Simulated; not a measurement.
# Ba2O6MnW, PBE: a self-consistent calculation at fixed positions

Program: an electronic-structure code (development build), plane waves with its own PAW datasets. The cell matches entry 1528638 of the Crystallography Open Database, at 0.971 times its volume per atom.

## Input

Lengths are in Å, energies in eV and positions fractional. Keys for the starting density, mixing and convergence are left out.

```yaml
crystal:
  lattice:
    - [0.0, 4.056243, 4.056243]
    - [4.056243, 0.0, 4.056243]
    - [4.056243, 4.056243, 0.0]
  atoms:
    - { symbol: Ba, position: [0.25, 0.25, 0.25] }
    - { symbol: Ba, position: [0.75, 0.75, 0.75] }
    - { symbol: O, position: [0.75, 0.25, 0.25] }
    - { symbol: O, position: [0.25, 0.75, 0.25] }
    - { symbol: O, position: [0.25, 0.75, 0.75] }
    - { symbol: O, position: [0.75, 0.25, 0.75] }
    - { symbol: O, position: [0.25, 0.25, 0.75] }
    - { symbol: O, position: [0.75, 0.75, 0.25] }
    - { symbol: Mn, position: [0.0, 0.0, 0.0] }
    - { symbol: W, position: [0.5, 0.5, 0.5] }
kpoints:
  mp_grid: { grid: [4, 4, 4], shift: [0.0, 0.0, 0.0] }
magnetization:
  spin_polarized: false
scf:
  occupations: { method: fermi_dirac }
  lower_state_search: "off"
hamiltonian:
  pseudopotentials: { kind: paw }
  xc: pbe
basis:
  ecutwfc: 420
```

## Result

- Free energy: -29595.6293 eV per cell, -2959.5629 eV per atom (its zero depends on the PAW datasets)
- Energy extrapolated to zero smearing: -29595.5390 eV per cell
- Valence electrons: 85
- k-points at the start of the run: 8
- Spin: not polarised

Electrons near each atom are the smooth valence density's integral over a sphere (radii in Å: Ba 1.40, O 0.95, Mn 1.40, W 1.40). The spheres may overlap, only waves up to 11 Å⁻¹ are summed, and the values aren't ionic charges.

| Atom | Electrons |
|---|---|
| Ba 1 | 7.42 |
| Ba 2 | 7.42 |
| O 3 | 5.68 |
| O 4 | 5.68 |
| O 5 | 5.68 |
| O 6 | 5.68 |
| O 7 | 5.68 |
| O 8 | 5.68 |
| Mn 9 | 14.93 |
| W 10 | 12.77 |

Long-wave Fourier components of the smooth valence density, as the integral over the cell of the density times exp(-iG·r), in electrons:

| h k l | d, Å | Re | Im |
|---|---|---|---|
| 0 0 1 | 4.684 | 2.35 | 0.00 |
| 0 1 0 | 4.684 | 2.35 | 0.00 |
| 1 0 0 | 4.684 | 2.35 | 0.00 |
| 1 1 1 | 4.684 | 2.35 | 0.00 |
| 0 1 1 | 4.056 | 20.9 | 0.00 |
| 1 0 1 | 4.056 | 20.9 | 0.00 |
| 1 1 0 | 4.056 | 20.9 | 0.00 |
| 0 1 -1 | 2.868 | 14.4 | 0.00 |
| 1 0 -1 | 2.868 | 14.4 | 0.00 |
| 1 1 2 | 2.868 | 14.4 | 0.00 |
| 1 2 1 | 2.868 | 14.4 | 0.00 |
| 1 -1 0 | 2.868 | 14.4 | 0.00 |
| 2 1 1 | 2.868 | 14.4 | 0.00 |
| 0 1 2 | 2.446 | 3.48 | 0.00 |

This state isn't known to be the ground state. Spin polarisation was switched off, and a magnetic state may lie much lower.
